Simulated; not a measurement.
# BrBi2O4Yb, PBE: a self-consistent calculation at fixed positions

Program: an electronic-structure code (development build), plane waves with its own PAW datasets. The cell is a slab in vacuum. It was generated, and needn't be a real material.

## Input

Lengths are in Å, energies in eV and positions fractional. Keys for the starting density, mixing and convergence are left out.

```yaml
crystal:
  lattice:
    - [5.443629, 0.0, 0.0]
    - [-0.460558, -9.097942, 0.0]
    - [0.0, 0.0, 13.730554]
  atoms:
    - { symbol: Br, position: [0.647584, 0.475023, 0.156644] }
    - { symbol: Bi, position: [0.114443, 0.724349, 0.143582] }
    - { symbol: Bi, position: [0.158825, 0.276502, 0.161858] }
    - { symbol: O, position: [0.877243, 0.834987, 0.051294] }
    - { symbol: O, position: [0.358483, 0.834524, 0.043027] }
    - { symbol: O, position: [0.883917, 0.155692, 0.059676] }
    - { symbol: O, position: [0.394687, 0.145918, 0.047925] }
    - { symbol: Yb, position: [0.627425, 0.004395, 0.153545] }
kpoints:
  mp_grid: { grid: [4, 2, 1], shift: [0.5, 0.5, 0.0] }
magnetization:
  spin_polarized: true
scf:
  occupations: { method: fermi_dirac }
hamiltonian:
  pseudopotentials: { kind: paw }
  xc: pbe
basis:
  ecutwfc: 420
```

## Result

- Free energy: -43634.4121 eV per cell, -5454.3015 eV per atom (its zero depends on the PAW datasets)
- Energy extrapolated to zero smearing: -43634.2894 eV per cell
- Valence electrons: 85
- k-points at the start of the run: 4
- Spin: collinear
- Total spin moment of the cell: about 2.1 μB

Electrons near each atom are the smooth valence density's integral over a sphere (radii in Å: Br 1.40, Bi 1.40, O 0.95, Yb 1.40). The spheres may overlap, only waves up to 11 Å⁻¹ are summed, and the values aren't ionic charges. The spin moments are the program's own, from other spheres that don't overlap.

| Atom | Electrons | Spin moment, μB |
|---|---|---|
| Br 1 | 5.98 | 0.00 |
| Bi 2 | 12.79 | -0.01 |
| Bi 3 | 12.60 | 0.01 |
| O 4 | 5.42 | 0.30 |
| O 5 | 5.39 | 0.38 |
| O 6 | 5.39 | 0.40 |
| O 7 | 5.33 | 0.56 |
| Yb 8 | 21.94 | 0.31 |

Long-wave Fourier components of the smooth valence density, as its integral over the cell times exp(-iG·r), in electrons:

| h k l | d, Å | Re | Im |
|---|---|---|---|
| 0 0 1 | 13.731 | 56.4 | -55.3 |
| 0 1 0 | 9.098 | 24.6 | -1.06 |
| 0 1 1 | 7.584 | 16.6 | -12.3 |
| 0 1 -1 | 7.584 | 21.4 | 14.3 |
| 0 0 2 | 6.865 | 0.13 | -63.3 |
| 0 1 2 | 5.480 | 5.49 | -14.2 |
| 0 1 -2 | 5.480 | 6.89 | 22.1 |
| 1 0 0 | 5.437 | -2.14 | 1.39 |
| 1 0 1 | 5.055 | 0.59 | 2.33 |
| 1 0 -1 | 5.055 | -2.93 | -0.93 |
| 1 -1 0 | 4.774 | -12.9 | 9.10 |
| 0 0 3 | 4.577 | -32.4 | -28.5 |
| 1 1 0 | 4.566 | -13.2 | 16.0 |
| 0 2 0 | 4.549 | -4.94 | -0.28 |

This state isn't known to be the ground state.
